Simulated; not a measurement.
# TaGa2Al2, a composed functional: a self-consistent calculation at fixed positions

Program: an electronic-structure code (development build), plane waves with its own PAW datasets. The cell is a known structure type with other elements put in, then strained and with its atoms displaced. It was generated, and needn't be a real material.

## Input

Lengths are in Å, energies in eV and positions fractional. Keys for the starting density, mixing and convergence are left out.

```yaml
crystal:
  lattice:
    - [1.916835, 3.331166, -0.00206]
    - [-1.929959, 3.338743, -0.025357]
    - [0.04047, -0.027496, 6.630032]
  atoms:
    - { symbol: Ta, position: [0.057191, 0.977246, 0.030189] }
    - { symbol: Ga, position: [0.356424, 0.35891, 0.253812] }
    - { symbol: Ga, position: [0.680258, 0.694054, 0.737456] }
    - { symbol: Al, position: [0.295352, 0.427425, 0.617168] }
    - { symbol: Al, position: [0.690947, 0.735723, 0.35437] }
kpoints:
  mp_grid: { grid: [3, 3, 2], shift: [0, 0, 0] }
magnetization:
  spin_polarized: false
scf:
  occupations: { method: gaussian, width: 0.0101 }
hamiltonian:
  pseudopotentials: { kind: paw }
  xc: { exchange: pbesol, correlation: pbesol, exx: { coeff: 0.078 } }
basis:
  ecutwfc: 420
```

## Result

The hybrid ran on the mesh above. Its free energy and density were then corrected to a 5×5×3 mesh, by adding the change that a PBEsol run showed between the two meshes.

- Free energy: -18359.8896 eV per cell, -3671.9779 eV per atom (its zero depends on the PAW datasets)
- Valence electrons: 45
- k-points at the start of the run: 10
- Spin: not polarised

Electrons near each atom are the smooth valence density's integral over a sphere (radii in Å: Ta 1.40, Ga 1.40, Al 1.40). The spheres may overlap, only waves up to 11 Å⁻¹ are summed, and the values aren't ionic charges.

| Atom | Electrons |
|---|---|
| Ta 1 | 10.94 |
| Ga 2 | 12.89 |
| Ga 3 | 12.55 |
| Al 4 | 2.49 |
| Al 5 | 2.56 |

Long-wave Fourier components of the smooth valence density, as its integral over the cell times exp(-iG·r), in electrons:

| h k l | d, Å | Re | Im |
|---|---|---|---|
| 0 0 1 | 6.630 | 6.75 | -2.39 |
| 0 1 0 | 3.338 | -2.96 | 3.06 |
| 1 1 0 | 3.335 | -2.58 | 1.45 |
| 1 0 0 | 3.327 | -3.72 | -1.44 |
| 0 0 2 | 3.315 | -12.6 | -3.80 |
| 0 1 -1 | 2.999 | 21.9 | -0.80 |
| 1 1 -1 | 2.989 | -7.52 | 4.03 |
| 1 0 1 | 2.981 | -8.58 | -1.95 |
| 1 1 1 | 2.969 | 21.6 | -6.55 |
| 1 0 -1 | 2.966 | 21.5 | -3.35 |
| 0 1 1 | 2.964 | -7.87 | 1.41 |
| 0 1 -2 | 2.369 | 10.1 | 0.79 |
| 1 1 -2 | 2.361 | 12.9 | -2.12 |
| 1 0 2 | 2.356 | 12.8 | -3.71 |

This state isn't known to be the ground state.
